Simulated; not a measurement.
# Li2Se2H2, a composed functional: a self-consistent calculation at fixed positions

Program: an electronic-structure code (development build), plane waves with its own PAW datasets. The cell is a known structure type with other elements put in, then strained and with its atoms displaced. It was generated, and needn't be a real material.

## Input

Lengths are in Å, energies in eV and positions fractional. Keys for the starting density, mixing and convergence are left out.

```yaml
crystal:
  lattice:
    - [-6.231415, 0.007185, 0.036932]
    - [-0.013262, -2.848798, 2.762059]
    - [-0.019818, 2.866895, 2.780497]
  atoms:
    - { symbol: Li, position: [0.482642, 0.510738, 0.541892] }
    - { symbol: Li, position: [0.008775, 0.472466, 0.494696] }
    - { symbol: Se, position: [0.286124, 0.43706, 0.985768] }
    - { symbol: Se, position: [0.74967, 0.991983, 0.498608] }
    - { symbol: H, position: [0.751234, 0.935999, 0.129923] }
    - { symbol: H, position: [0.256985, 0.142319, 0.001596] }
kpoints:
  mp_grid: { grid: [3, 5, 5], shift: [0.0, 0.0, 0.5] }
magnetization:
  spin_polarized: false
scf:
  occupations: { method: fermi_dirac }
  lower_state_search: "off"
hamiltonian:
  pseudopotentials: { kind: paw }
  xc: { exchange: { slater: 0.62, rpbe: 0.38 }, correlation: pbesol }
basis:
  ecutwfc: 420
```

## Result

- Free energy: -11238.3465 eV per cell, -1873.0578 eV per atom (its zero depends on the PAW datasets)
- Energy extrapolated to zero smearing: -11238.3465 eV per cell
- Valence electrons: 40
- k-points at the start of the run: 38
- Spin: not polarised

Electrons near each atom are the smooth valence density's integral over a sphere (radii in Å: Li 1.40, Se 1.40, H 0.66). The spheres may overlap, only waves up to 11 Å⁻¹ are summed, and the values aren't ionic charges.

| Atom | Electrons |
|---|---|
| Li 1 | 3.10 |
| Li 2 | 2.74 |
| Se 3 | 15.55 |
| Se 4 | 15.20 |
| H 5 | 0.67 |
| H 6 | 1.03 |

Long-wave Fourier components of the smooth valence density, as its integral over the cell times exp(-iG·r), in electrons:

| h k l | d, Å | Re | Im |
|---|---|---|---|
| 1 0 0 | 6.231 | -3.33 | -0.04 |
| 0 0 1 | 3.992 | -3.08 | 0.96 |
| 0 1 0 | 3.966 | -2.28 | -4.82 |
| 1 0 1 | 3.377 | -1.00 | -23.9 |
| 1 1 0 | 3.356 | -3.35 | 23.3 |
| 1 0 -1 | 3.346 | -4.35 | -22.2 |
| 1 -1 0 | 3.335 | 8.23 | 22.0 |
| 2 0 0 | 3.115 | -18.6 | 5.10 |
| 0 1 -1 | 2.858 | -16.6 | -2.93 |
| 0 1 1 | 2.771 | -15.2 | -6.43 |
| 1 -1 1 | 2.600 | 5.56 | -1.70 |
| 1 1 -1 | 2.595 | -1.26 | -0.48 |
| 1 1 1 | 2.543 | -2.10 | 0.48 |
| 1 -1 -1 | 2.521 | 6.03 | -3.43 |

This state isn't known to be the ground state.
